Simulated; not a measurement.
# Na2SeS6, PBE: a self-consistent calculation at fixed positions

Program: an electronic-structure code (development build), plane waves with its own PAW datasets. The cell is a known structure type with other elements put in, then strained and with its atoms displaced. It was generated, and needn't be a real material.

## Input

Lengths are in Å, energies in eV and positions fractional. Keys for the starting density, mixing and convergence are left out.

```yaml
crystal:
  lattice:
    - [0.299562, 4.521453, 4.616158]
    - [4.702412, 0.077316, 4.838404]
    - [4.620568, 4.661855, 0.15916]
  atoms:
    - { symbol: Na, position: [0.239482, 0.26513, 0.271148] }
    - { symbol: Na, position: [0.773607, 0.749902, 0.713783] }
    - { symbol: Se, position: [0.99676, 0.998081, 0.009777] }
    - { symbol: S, position: [0.786602, 0.240871, 0.217451] }
    - { symbol: S, position: [0.246903, 0.749939, 0.214503] }
    - { symbol: S, position: [0.224663, 0.804003, 0.73631] }
    - { symbol: S, position: [0.731835, 0.243436, 0.745469] }
    - { symbol: S, position: [0.270151, 0.224187, 0.740725] }
    - { symbol: S, position: [0.784536, 0.740812, 0.258419] }
kpoints:
  mp_grid: { grid: [4, 4, 4], shift: [0.0, 0.5, 0.5] }
magnetization:
  spin_polarized: false
scf:
  occupations: { method: fermi_dirac, width: 0.0353 }
  lower_state_search: "off"
hamiltonian:
  pseudopotentials: { kind: paw }
  xc: pbe
basis:
  ecutwfc: 420
```

## Result

- Free energy: -13850.6969 eV per cell, -1538.9663 eV per atom (its zero depends on the PAW datasets)
- Energy extrapolated to zero smearing: -13850.6852 eV per cell
- Valence electrons: 70
- k-points at the start of the run: 32
- Spin: not polarised

Electrons near each atom are the smooth valence density's integral over a sphere (radii in Å: Na 1.40, Se 1.40, S 1.32). The spheres may overlap, only waves up to 11 Å⁻¹ are summed, and the values aren't ionic charges.

| Atom | Electrons |
|---|---|
| Na 1 | 8.19 |
| Na 2 | 8.18 |
| Se 3 | 16.25 |
| S 4 | 5.39 |
| S 5 | 5.38 |
| S 6 | 5.27 |
| S 7 | 5.08 |
| S 8 | 5.14 |
| S 9 | 5.25 |

Long-wave Fourier components of the smooth valence density, as its integral over the cell times exp(-iG·r), in electrons:

| h k l | d, Å | Re | Im |
|---|---|---|---|
| 1 1 1 | 5.481 | 18.1 | -0.53 |
| 0 1 0 | 5.355 | 15.5 | 0.00 |
| 0 0 1 | 5.234 | 11.7 | -0.78 |
| 1 0 0 | 5.020 | 16.9 | 0.05 |
| 1 1 0 | 4.635 | 6.21 | 1.56 |
| 1 0 1 | 4.549 | 6.06 | -2.75 |
| 0 1 1 | 4.496 | 6.55 | 1.46 |
| 1 2 1 | 3.371 | 19.0 | 0.71 |
| 1 1 2 | 3.279 | 18.6 | -3.94 |
| 0 1 -1 | 3.274 | 18.5 | -2.08 |
| 2 1 1 | 3.220 | 19.2 | -1.89 |
| 1 -1 0 | 3.122 | 18.9 | -2.10 |
| 1 0 -1 | 3.100 | 18.3 | 1.38 |
| 2 2 1 | 2.849 | 8.57 | 0.06 |

This state isn't known to be the ground state.
